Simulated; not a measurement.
# ZrNBe5S5, PBE: a self-consistent calculation at fixed positions

Program: an electronic-structure code (development build), plane waves with its own PAW datasets. The cell is a stack of two films. It was generated, and needn't be a real material.

## Input

Lengths are in Å, energies in eV and positions fractional. Keys for the starting density, mixing and convergence are left out.

```yaml
crystal:
  lattice:
    - [3.26008, -0.058903, -0.000573]
    - [1.681051, -2.865473, -0.004716]
    - [-0.003038, 0.027099, 17.364289]
  atoms:
    - { symbol: Zr, position: [0.129795, 0.586446, 0.040398] }
    - { symbol: "N", position: [0.77175, 0.2658, 0.103343] }
    - { symbol: Be, position: [0.196977, 0.311131, 0.219349] }
    - { symbol: Be, position: [0.525983, 0.598461, 0.374711] }
    - { symbol: Be, position: [0.937679, 0.860565, 0.530413] }
    - { symbol: Be, position: [0.297458, 0.231217, 0.702718] }
    - { symbol: Be, position: [0.552307, 0.634028, 0.870524] }
    - { symbol: S, position: [0.51848, 0.647266, 0.247132] }
    - { symbol: S, position: [0.945212, 0.957655, 0.41164] }
    - { symbol: S, position: [0.226012, 0.285243, 0.58486] }
    - { symbol: S, position: [0.580302, 0.555395, 0.747763] }
    - { symbol: S, position: [0.834005, 0.961314, 0.915685] }
kpoints:
  mp_grid: { grid: [6, 6, 1], shift: [0.0, 0.0, 0.5] }
magnetization:
  spin_polarized: false
scf:
  occupations: { method: fermi_dirac }
  lower_state_search: "off"
hamiltonian:
  pseudopotentials: { kind: paw }
  xc: pbe
basis:
  ecutwfc: 420
```

## Result

- Free energy: -9550.6144 eV per cell, -795.8845 eV per atom (its zero depends on the PAW datasets)
- Energy extrapolated to zero smearing: -9550.5783 eV per cell
- Valence electrons: 57
- k-points at the start of the run: 20
- Spin: not polarised

Electrons near each atom are the smooth valence density's integral over a sphere (radii in Å: Zr 1.40, N 1.02, Be 1.31, S 1.32). The spheres may overlap, only waves up to 11 Å⁻¹ are summed, and the values aren't ionic charges.

| Atom | Electrons |
|---|---|
| Zr 1 | 10.35 |
| N 2 | 4.81 |
| Be 3 | 2.71 |
| Be 4 | 2.94 |
| Be 5 | 2.50 |
| Be 6 | 2.71 |
| Be 7 | 2.62 |
| S 8 | 5.74 |
| S 9 | 5.78 |
| S 10 | 5.64 |
| S 11 | 5.66 |
| S 12 | 5.75 |

Long-wave Fourier components of the smooth valence density, as its integral over the cell times exp(-iG·r), in electrons:

| h k l | d, Å | Re | Im |
|---|---|---|---|
| 0 0 1 | 17.364 | 8.21 | -2.72 |
| 0 0 2 | 8.682 | 6.06 | -4.29 |
| 0 0 3 | 5.788 | 4.80 | -5.13 |
| 0 0 4 | 4.341 | 1.88 | -4.68 |
| 0 0 5 | 3.473 | 0.91 | -4.10 |
| 0 0 6 | 2.894 | -14.7 | -6.96 |
| 1 1 0 | 2.870 | 4.96 | 4.39 |
| 0 1 0 | 2.835 | -5.10 | 1.42 |
| 1 1 -1 | 2.833 | 2.18 | 8.01 |
| 1 1 1 | 2.831 | 2.14 | 1.41 |
| 0 1 -1 | 2.799 | -5.45 | 1.39 |
| 0 1 1 | 2.796 | -3.47 | 2.51 |
| 1 0 0 | 2.782 | 3.03 | 0.65 |
| 1 0 1 | 2.748 | 2.95 | 0.28 |

This state isn't known to be the ground state.
